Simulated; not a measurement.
# Re2Sn2Si2, r2SCAN with spin-orbit coupling: a self-consistent calculation at fixed positions

Program: an electronic-structure code (development build), plane waves with its own PAW datasets. The cell is a known structure type with other elements put in, at an estimated volume. It was generated, and needn't be a real material.

## Input

Lengths are in Å, energies in eV and positions fractional. Keys for the starting density, mixing and convergence are left out.

```yaml
crystal:
  lattice:
    - [3.420319, 0.0, 0.0]
    - [0.0, 3.420319, 0.0]
    - [0.0, 0.0, 8.624147]
  atoms:
    - { symbol: Re, position: [0.75, 0.75, 0.73063], spin: 2, spin_axis: [0.0, 0.0, 1.0] }
    - { symbol: Re, position: [0.25, 0.25, 0.26937], spin: 2, spin_axis: [0.0, 0.0, 1.0] }
    - { symbol: Sn, position: [0.25, 0.25, 0.9146] }
    - { symbol: Sn, position: [0.75, 0.75, 0.0854] }
    - { symbol: Si, position: [0.75, 0.75, 0.4152] }
    - { symbol: Si, position: [0.25, 0.25, 0.5848] }
kpoints:
  mp_grid: { grid: [5, 5, 2], shift: [0.0, 0.0, 0.5] }
magnetization:
  noncollinear: true
  spin_orbit: true
scf:
  occupations: { method: cold, width: 0.1014 }
hamiltonian:
  pseudopotentials: { kind: paw_fr }
  xc: r2scan
basis:
  ecutwfc: 500
```

## Result

- Free energy: -35044.4465 eV per cell, -5840.7411 eV per atom (its zero depends on the PAW datasets)
- Energy extrapolated to zero smearing: -35044.4449 eV per cell
- Valence electrons: 66
- k-points at the start of the run: 6
- Spin: spinor wavefunctions
- Total spin moment of the cell: about (0.0, 0.0, -0.8) μB

Electrons near each atom are the smooth valence density's integral over a sphere (radii in Å: Re 1.40, Sn 1.40, Si 1.40). The spheres may overlap, only waves up to 11 Å⁻¹ are summed, and the values aren't ionic charges. The spin moments are the program's own, under a smooth weight round each atom that overlaps its neighbours', so an atom can show some of a neighbour's spin and they needn't add up to the total.

| Atom | Electrons | Spin moment (x, y, z), μB |
|---|---|---|
| Re 1 | 13.59 | 0.00, 0.00, -0.29 |
| Re 2 | 13.59 | 0.00, 0.00, -0.29 |
| Sn 3 | 12.57 | 0.00, 0.00, -0.03 |
| Sn 4 | 12.57 | 0.00, 0.00, -0.03 |
| Si 5 | 3.37 | 0.00, 0.00, -0.01 |
| Si 6 | 3.37 | 0.00, 0.00, -0.01 |

Long-wave Fourier components of the smooth valence density, as its integral over the cell times exp(-iG·r), in electrons:

| h k l | d, Å | Re | Im |
|---|---|---|---|
| 0 0 1 | 8.624 | 12.9 | 0.00 |
| 0 0 2 | 4.312 | -9.43 | 0.00 |
| 0 1 1 | 3.179 | -7.43 | 0.00 |
| 0 1 -1 | 3.179 | 7.43 | 0.00 |
| 1 0 1 | 3.179 | -7.43 | 0.00 |
| 1 0 -1 | 3.179 | 7.43 | 0.00 |
| 0 0 3 | 2.875 | 5.17 | 0.00 |
| 0 1 2 | 2.680 | 15.2 | 0.00 |
| 0 1 -2 | 2.680 | -15.2 | 0.00 |
| 1 0 2 | 2.680 | 15.2 | 0.00 |
| 1 0 -2 | 2.680 | -15.2 | 0.00 |
| 1 1 0 | 2.418 | -26.5 | 0.00 |
| 1 -1 0 | 2.418 | 26.5 | 0.00 |
| 1 1 1 | 2.329 | -8.90 | 0.00 |

This state isn't known to be the ground state.
